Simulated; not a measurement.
# CuO2H2, a composed functional: a self-consistent calculation at fixed positions

Program: an electronic-structure code (development build), plane waves with its own PAW datasets. The cell is a known structure type with other elements put in, at an estimated volume. It was generated, and needn't be a real material.

## Input

Lengths are in Å, energies in eV and positions fractional. Keys for the starting density, mixing and convergence are left out.

```yaml
crystal:
  lattice:
    - [3.1818314, 0.0, 0.0]
    - [-1.5909157, 2.75554805, 0.0]
    - [0.0, 0.0, 4.68706534]
  atoms:
    - { symbol: Cu, position: [0.0, 0.0, 0.0], spin: 1.0 }
    - { symbol: O, position: [0.3333, 0.6667, 0.2153] }
    - { symbol: O, position: [0.6667, 0.3333, 0.7847] }
    - { symbol: H, position: [0.3333, 0.6667, 0.4537] }
    - { symbol: H, position: [0.6667, 0.3333, 0.5463] }
kpoints:
  mp_grid: { grid: [6, 6, 4], shift: [0, 0, 0] }
magnetization:
  spin_polarized: true
scf:
  occupations: { method: fermi_dirac }
hamiltonian:
  pseudopotentials: { kind: paw }
  xc:
    exchange: hjs_pbesol
    correlation: pbesol
    exx: { coeff: 0.226, omega: 0.155 }
basis:
  ecutwfc: 420
```

## Result

- Free energy: -7751.7885 eV per cell, -1550.3577 eV per atom (its zero depends on the PAW datasets)
- Energy extrapolated to zero smearing: -7751.7884 eV per cell
- Valence electrons: 33
- k-points at the start of the run: 47
- Spin: collinear
- Total spin moment of the cell: about 1.0 μB

Electrons near each atom are the smooth valence density's integral over a sphere (radii in Å: Cu 1.40, O 0.95, H 0.66). The spheres may overlap, only waves up to 11 Å⁻¹ are summed, and the values aren't ionic charges. The spin moments are the program's own, from other spheres that don't overlap.

| Atom | Electrons | Spin moment, μB |
|---|---|---|
| Cu 1 | 18.60 | 0.79 |
| O 2 | 5.74 | 0.06 |
| O 3 | 5.74 | 0.06 |
| H 4 | 0.74 | 0.00 |
| H 5 | 0.74 | 0.00 |

Long-wave Fourier components of the smooth valence density, as its integral over the cell times exp(-iG·r), in electrons:

| h k l | d, Å | Re | Im |
|---|---|---|---|
| 0 0 1 | 4.687 | 17.6 | 0.00 |
| 0 1 0 | 2.756 | 9.20 | 0.00 |
| 1 0 0 | 2.756 | 9.20 | 0.00 |
| 1 -1 0 | 2.756 | 9.22 | 0.00 |
| 0 1 1 | 2.375 | 18.8 | 0.00 |
| 0 1 -1 | 2.375 | 5.93 | 0.00 |
| 1 0 1 | 2.375 | 5.93 | 0.00 |
| 1 0 -1 | 2.375 | 18.8 | 0.00 |
| 1 -1 1 | 2.375 | 18.9 | 0.00 |
| 1 -1 -1 | 2.375 | 5.88 | 0.00 |
| 0 0 2 | 2.344 | 6.55 | 0.00 |
| 0 1 2 | 1.785 | 13.9 | 0.00 |
| 0 1 -2 | 1.785 | 10.9 | 0.00 |
| 1 0 2 | 1.785 | 10.9 | 0.00 |

This state isn't known to be the ground state.
